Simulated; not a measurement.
# Mg2PtCl6, LDA: a self-consistent calculation at fixed positions

Program: an electronic-structure code (development build), plane waves with its own PAW datasets. The cell is a known structure type with other elements put in, at an estimated volume. It was generated, and needn't be a real material.

## Input

Lengths are in Å, energies in eV and positions fractional. Keys for the starting density, mixing and convergence are left out.

```yaml
crystal:
  lattice:
    - [0.0, 4.616866, 4.616866]
    - [4.616866, 0.0, 4.616866]
    - [4.616866, 4.616866, 0.0]
  atoms:
    - { symbol: Mg, position: [0.25, 0.25, 0.25] }
    - { symbol: Mg, position: [0.75, 0.75, 0.75] }
    - { symbol: Pt, position: [0.0, 0.0, 0.0] }
    - { symbol: Cl, position: [0.76, 0.24, 0.24] }
    - { symbol: Cl, position: [0.24, 0.76, 0.24] }
    - { symbol: Cl, position: [0.24, 0.76, 0.76] }
    - { symbol: Cl, position: [0.76, 0.24, 0.76] }
    - { symbol: Cl, position: [0.24, 0.24, 0.76] }
    - { symbol: Cl, position: [0.76, 0.76, 0.24] }
kpoints:
  mp_grid: { grid: [4, 4, 4], shift: [0.0, 0.0, 0.0] }
magnetization:
  spin_polarized: false
scf:
  occupations: { method: fermi_dirac }
  lower_state_search: "off"
hamiltonian:
  pseudopotentials: { kind: paw }
  xc: lda
basis:
  ecutwfc: 420
```

## Result

- Free energy: -22317.7909 eV per cell, -2479.7545 eV per atom (its zero depends on the PAW datasets)
- Energy extrapolated to zero smearing: -22317.7128 eV per cell
- Valence electrons: 80
- k-points at the start of the run: 8
- Spin: not polarised

Electrons near each atom are the smooth valence density's integral over a sphere (radii in Å: Mg 1.40, Pt 1.40, Cl 1.28). The spheres may overlap, only waves up to 11 Å⁻¹ are summed, and the values aren't ionic charges.

| Atom | Electrons |
|---|---|
| Mg 1 | 8.49 |
| Mg 2 | 8.49 |
| Pt 3 | 17.81 |
| Cl 4 | 6.30 |
| Cl 5 | 6.30 |
| Cl 6 | 6.30 |
| Cl 7 | 6.30 |
| Cl 8 | 6.30 |
| Cl 9 | 6.30 |

Long-wave Fourier components of the smooth valence density, as its integral over the cell times exp(-iG·r), in electrons:

| h k l | d, Å | Re | Im |
|---|---|---|---|
| 0 0 1 | 5.331 | 17.1 | 0.00 |
| 0 1 0 | 5.331 | 17.1 | 0.00 |
| 1 0 0 | 5.331 | 17.1 | 0.00 |
| 1 1 1 | 5.331 | 17.1 | 0.00 |
| 0 1 1 | 4.617 | 8.41 | 0.00 |
| 1 0 1 | 4.617 | 8.41 | 0.00 |
| 1 1 0 | 4.617 | 8.41 | 0.00 |
| 0 1 -1 | 3.265 | 18.2 | 0.00 |
| 1 0 -1 | 3.265 | 18.2 | 0.00 |
| 1 1 2 | 3.265 | 18.2 | 0.00 |
| 1 2 1 | 3.265 | 18.2 | 0.00 |
| 1 -1 0 | 3.265 | 18.2 | 0.00 |
| 2 1 1 | 3.265 | 18.2 | 0.00 |
| 0 1 2 | 2.784 | 9.64 | 0.00 |

This state isn't known to be the ground state.
